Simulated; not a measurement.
# Am2O4, PBEsol: a self-consistent calculation at fixed positions

Program: an electronic-structure code (development build), plane waves with its own PAW datasets. The cell is a known structure type with other elements put in, at an estimated volume. It was generated, and needn't be a real material.

## Input

Lengths are in Å, energies in eV and positions fractional. Keys for the starting density, mixing and convergence are left out.

```yaml
crystal:
  lattice:
    - [2.72559533, 2.72559533, 0.0]
    - [-2.72559533, 2.72559533, 0.0]
    - [0.0, 0.0, 5.45119066]
  atoms:
    - { symbol: Am, position: [0.0, 0.0, 0.0], spin: 5.0 }
    - { symbol: Am, position: [0.5, 0.5, 0.5], spin: 5.0 }
    - { symbol: O, position: [0.5, 0.0, 0.25] }
    - { symbol: O, position: [0.0, 0.5, 0.75] }
    - { symbol: O, position: [0.5, 0.0, 0.75] }
    - { symbol: O, position: [0.0, 0.5, 0.25] }
kpoints:
  mp_grid: { grid: [5, 5, 4], shift: [0.0, 0.0, 0.5] }
magnetization:
  spin_polarized: true
scf:
  occupations: { method: fermi_dirac, width: 0.0148 }
hamiltonian:
  pseudopotentials: { kind: paw }
  xc: pbesol
basis:
  ecutwfc: 420
```

## Result

- Free energy: -33088.1178 eV per cell, -5514.6863 eV per atom (its zero depends on the PAW datasets)
- Energy extrapolated to zero smearing: -33088.1149 eV per cell
- Valence electrons: 58
- k-points at the start of the run: 12
- Spin: collinear
- Total spin moment of the cell: about 10.0 μB

Electrons near each atom are the smooth valence density's integral over a sphere (radii in Å: Am 1.40, O 0.95). The spheres may overlap, only waves up to 11 Å⁻¹ are summed, and the values aren't ionic charges. The spin moments are the program's own, from other spheres that don't overlap.

| Atom | Electrons | Spin moment, μB |
|---|---|---|
| Am 1 | 14.36 | 4.85 |
| Am 2 | 14.36 | 4.85 |
| O 3 | 5.64 | -0.17 |
| O 4 | 5.64 | -0.17 |
| O 5 | 5.64 | -0.17 |
| O 6 | 5.64 | -0.17 |

Long-wave Fourier components of the smooth valence density, as the integral over the cell of the density times exp(-iG·r), in electrons:

| h k l | d, Å | Re | Im |
|---|---|---|---|
| 0 1 1 | 3.147 | 18.0 | 0.00 |
| 0 1 -1 | 3.147 | 18.0 | 0.00 |
| 1 0 1 | 3.147 | 18.0 | 0.00 |
| 1 0 -1 | 3.147 | 18.0 | 0.00 |
| 0 0 2 | 2.726 | -1.60 | 0.00 |
| 1 1 0 | 2.726 | -1.59 | 0.00 |
| 1 -1 0 | 2.726 | -1.59 | 0.00 |
| 0 2 0 | 1.927 | 19.7 | 0.00 |
| 1 1 2 | 1.927 | 19.8 | 0.00 |
| 1 1 -2 | 1.927 | 19.8 | 0.00 |
| 1 -1 2 | 1.927 | 19.8 | 0.00 |
| 1 -1 -2 | 1.927 | 19.8 | 0.00 |
| 2 0 0 | 1.927 | 19.7 | 0.00 |
| 0 1 3 | 1.644 | 5.52 | 0.00 |

This state isn't known to be the ground state. An open f shell has many self-consistent states, and a run often ends in a higher one.
